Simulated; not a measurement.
# Ti4Ca2H8, PBE: a self-consistent calculation at fixed positions

Program: an electronic-structure code (development build), plane waves with its own PAW datasets. The cell is a known structure type with other elements put in, then strained and with its atoms displaced. It was generated, and needn't be a real material.

## Input

Lengths are in Å, energies in eV and positions fractional. Keys for the starting density, mixing and convergence are left out.

```yaml
crystal:
  lattice:
    - [-0.002088, -0.017089, 2.999103]
    - [0.105695, -9.507472, 0.054361]
    - [4.664289, -0.060073, 1.496314]
  atoms:
    - { symbol: Ti, position: [0.868699, 0.928242, 0.234854] }
    - { symbol: Ti, position: [0.146382, 0.06585, 0.744069] }
    - { symbol: Ti, position: [0.894135, 0.567479, 0.249297] }
    - { symbol: Ti, position: [0.110038, 0.436554, 0.754502] }
    - { symbol: Ca, position: [0.59694, 0.740997, 0.766128] }
    - { symbol: Ca, position: [0.385607, 0.250107, 0.239794] }
    - { symbol: H, position: [0.533091, 0.99781, 0.974235] }
    - { symbol: H, position: [0.500802, 0.505029, 0.993388] }
    - { symbol: H, position: [0.952273, 0.753092, 0.111886] }
    - { symbol: H, position: [0.068099, 0.2514, 0.872641] }
    - { symbol: H, position: [0.74505, 0.09711, 0.468064] }
    - { symbol: H, position: [0.227681, 0.888245, 0.53723] }
    - { symbol: H, position: [0.735269, 0.393245, 0.477054] }
    - { symbol: H, position: [0.258294, 0.593391, 0.535477] }
kpoints:
  mp_grid: { grid: [6, 2, 4], shift: [0.0, 0.0, 0.5] }
magnetization:
  spin_polarized: false
scf:
  occupations: { method: fermi_dirac }
  lower_state_search: "off"
hamiltonian:
  pseudopotentials: { kind: paw }
  xc: pbe
basis:
  ecutwfc: 420
```

## Result

- Free energy: -13762.5644 eV per cell, -983.0403 eV per atom (its zero depends on the PAW datasets)
- Energy extrapolated to zero smearing: -13762.4464 eV per cell
- Valence electrons: 76
- k-points at the start of the run: 24
- Spin: not polarised

Electrons near each atom are the smooth valence density's integral over a sphere (radii in Å: Ti 1.40, Ca 1.40, H 0.66). The spheres may overlap, only waves up to 11 Å⁻¹ are summed, and the values aren't ionic charges.

| Atom | Electrons |
|---|---|
| Ti 1 | 11.11 |
| Ti 2 | 11.15 |
| Ti 3 | 11.13 |
| Ti 4 | 11.20 |
| Ca 5 | 8.75 |
| Ca 6 | 8.71 |
| H 7 | 0.70 |
| H 8 | 0.70 |
| H 9 | 0.75 |
| H 10 | 0.72 |
| H 11 | 0.71 |
| H 12 | 0.69 |
| H 13 | 0.70 |
| H 14 | 0.73 |

Long-wave Fourier components of the smooth valence density, as its integral over the cell times exp(-iG·r), in electrons:

| h k l | d, Å | Re | Im |
|---|---|---|---|
| 0 1 0 | 9.505 | -0.75 | 0.69 |
| 0 2 0 | 4.753 | 11.4 | -0.62 |
| 0 0 1 | 4.665 | 1.82 | 0.37 |
| 0 1 1 | 4.225 | 1.57 | 0.52 |
| 0 1 -1 | 4.151 | -1.20 | 1.07 |
| 0 2 1 | 3.366 | 0.03 | 1.75 |
| 0 2 -1 | 3.293 | -2.09 | -0.13 |
| 0 3 0 | 3.168 | -0.06 | 0.56 |
| 1 0 0 | 2.856 | 11.5 | -0.99 |
| 1 0 1 | 2.854 | 13.3 | -0.27 |
| 1 1 1 | 2.747 | 16.1 | 1.07 |
| 1 1 0 | 2.739 | -14.5 | 0.05 |
| 1 -1 0 | 2.732 | 11.6 | -0.51 |
| 1 -1 1 | 2.720 | -12.4 | 0.18 |

This state isn't known to be the ground state.
